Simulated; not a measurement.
# ReTmO6Cs2, PBE: a self-consistent calculation at fixed positions

Program: an electronic-structure code (development build), plane waves with its own PAW datasets. The cell is a known structure type with other elements put in, then strained and with its atoms displaced. It was generated, and needn't be a real material.

## Input

Lengths are in Å, energies in eV and positions fractional. Keys for the starting density, mixing and convergence are left out.

```yaml
crystal:
  lattice:
    - [0.081154, 4.257122, 4.249206]
    - [4.274663, 0.026546, 4.303814]
    - [4.306645, 4.343712, -0.005436]
  atoms:
    - { symbol: Re, position: [0.016101, 0.01651, 0.97895] }
    - { symbol: Tm, position: [0.526744, 0.496355, 0.479426] }
    - { symbol: O, position: [0.751532, 0.246613, 0.257288] }
    - { symbol: O, position: [0.253119, 0.756437, 0.24388] }
    - { symbol: O, position: [0.24925, 0.733585, 0.75753] }
    - { symbol: O, position: [0.727181, 0.266438, 0.760751] }
    - { symbol: O, position: [0.237289, 0.269507, 0.742891] }
    - { symbol: O, position: [0.737686, 0.750312, 0.244571] }
    - { symbol: Cs, position: [0.246652, 0.250496, 0.242798] }
    - { symbol: Cs, position: [0.737596, 0.761178, 0.757476] }
kpoints:
  mp_grid: { grid: [4, 4, 4], shift: [0.5, 0.0, 0.5] }
magnetization:
  spin_polarized: false
scf:
  occupations: { method: fermi_dirac }
  lower_state_search: "off"
hamiltonian:
  pseudopotentials: { kind: paw }
  xc: pbe
basis:
  ecutwfc: 420
```

## Result

- Free energy: -38525.6286 eV per cell, -3852.5629 eV per atom (its zero depends on the PAW datasets)
- Energy extrapolated to zero smearing: -38525.3844 eV per cell
- Valence electrons: 92
- k-points at the start of the run: 32
- Spin: not polarised

Electrons near each atom are the smooth valence density's integral over a sphere (radii in Å: Re 1.40, Tm 1.40, O 0.95, Cs 1.40). The spheres may overlap, only waves up to 11 Å⁻¹ are summed, and the values aren't ionic charges.

| Atom | Electrons |
|---|---|
| Re 1 | 13.17 |
| Tm 2 | 21.48 |
| O 3 | 5.62 |
| O 4 | 5.55 |
| O 5 | 5.54 |
| O 6 | 5.58 |
| O 7 | 5.57 |
| O 8 | 5.59 |
| Cs 9 | 6.78 |
| Cs 10 | 6.79 |

Long-wave Fourier components of the smooth valence density, as its integral over the cell times exp(-iG·r), in electrons:

| h k l | d, Å | Re | Im |
|---|---|---|---|
| 0 0 1 | 4.980 | -6.81 | -1.06 |
| 1 1 1 | 4.972 | -9.63 | -0.52 |
| 0 1 0 | 4.931 | -9.04 | -1.55 |
| 1 0 0 | 4.847 | -8.85 | 2.08 |
| 1 0 1 | 4.286 | 29.2 | -0.67 |
| 1 1 0 | 4.279 | 28.8 | -4.62 |
| 0 1 1 | 4.249 | 28.9 | 2.17 |
| 1 1 2 | 3.058 | 20.9 | 3.86 |
| 0 1 -1 | 3.050 | 20.7 | -1.41 |
| 1 2 1 | 3.033 | 20.8 | -2.95 |
| 2 1 1 | 3.007 | 20.4 | -5.35 |
| 1 0 -1 | 2.997 | 19.6 | -6.23 |
| 1 -1 0 | 2.978 | 20.2 | -1.82 |
| 1 0 2 | 2.608 | -8.21 | -0.28 |

This state isn't known to be the ground state.
